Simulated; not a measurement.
# HoGeS4Li2, r2SCAN +U: a self-consistent calculation at fixed positions

Program: an electronic-structure code (development build), plane waves with its own PAW datasets. The cell is a known structure type with other elements put in, at an estimated volume. It was generated, and needn't be a real material.

## Input

Lengths are in Å, energies in eV and positions fractional. Keys for the starting density, mixing and convergence are left out.

```yaml
crystal:
  lattice:
    - [-3.23626065, 3.23626065, 3.80556197]
    - [3.23626065, -3.23626065, 3.80556197]
    - [3.23626065, 3.23626065, -3.80556197]
  atoms:
    - { symbol: Ho, position: [0.0, 0.0, 0.0] }
    - { symbol: Ge, position: [0.5, 0.5, 0.0] }
    - { symbol: S, position: [0.46722, 0.46722, 0.60724] }
    - { symbol: S, position: [0.53278, 0.14002, 0.0] }
    - { symbol: S, position: [0.85998, 0.85998, 0.39276] }
    - { symbol: S, position: [0.14002, 0.53278, 0.0] }
    - { symbol: Li, position: [0.75, 0.25, 0.5] }
    - { symbol: Li, position: [0.25, 0.75, 0.5] }
kpoints:
  mp_grid: { grid: [4, 4, 4], shift: [0.0, 0.0, 0.0] }
magnetization:
  spin_polarized: false
scf:
  occupations: { method: fermi_dirac, width: 0.0116 }
hamiltonian:
  pseudopotentials: { kind: paw }
  xc: r2scan
  hubbard:
    projectors: atomic
    sites: [{ species: Ho, l: f, u: 7.52, j: 0.41 }]
basis:
  ecutwfc: 500
```

## Result

- Free energy: -19672.8383 eV per cell, -2459.1048 eV per atom (its zero depends on the PAW datasets)
- Energy extrapolated to zero smearing: -19672.8337 eV per cell
- Valence electrons: 65
- k-points at the start of the run: 36 (the crystal's symmetry wasn't imposed)
- Spin: not polarised

Electrons near each atom are the smooth valence density's integral over a sphere (radii in Å: Ho 1.40, Ge 1.40, S 1.32, Li 1.40). The spheres may overlap, only waves up to 11 Å⁻¹ are summed, and the values aren't ionic charges.

| Atom | Electrons |
|---|---|
| Ho 1 | 18.78 |
| Ge 2 | 13.56 |
| S 3 | 5.47 |
| S 4 | 5.47 |
| S 5 | 5.47 |
| S 6 | 5.47 |
| Li 7 | 2.91 |
| Li 8 | 2.91 |

Eigenvalues of the Hubbard occupation matrices (for one spin):

- Ho 1 4f: 0.00 0.37 1.00 1.00 1.00 1.00 1.00

Long-wave Fourier components of the smooth valence density, as its integral over the cell times exp(-iG·r), in electrons:

| h k l | d, Å | Re | Im |
|---|---|---|---|
| 0 1 0 | 4.931 | 2.37 | 0.00 |
| 0 1 -1 | 4.931 | 2.37 | 0.00 |
| 1 0 0 | 4.931 | 2.36 | 0.00 |
| 1 0 -1 | 4.931 | 2.36 | 0.00 |
| 0 0 1 | 4.577 | 25.6 | 0.00 |
| 1 -1 0 | 4.577 | 25.6 | 0.00 |
| 1 1 -1 | 3.806 | 15.1 | 0.00 |
| 1 -1 -1 | 3.236 | 18.6 | 0.00 |
| 1 -1 1 | 3.236 | 18.6 | 0.00 |
| 0 2 -1 | 2.926 | 26.0 | -8.11 |
| 1 1 0 | 2.926 | 26.0 | 8.12 |
| 1 1 -2 | 2.926 | 26.0 | 8.12 |
| 2 0 -1 | 2.926 | 26.0 | -8.11 |
| 0 1 1 | 2.705 | 4.84 | -4.51 |

This state isn't known to be the ground state.
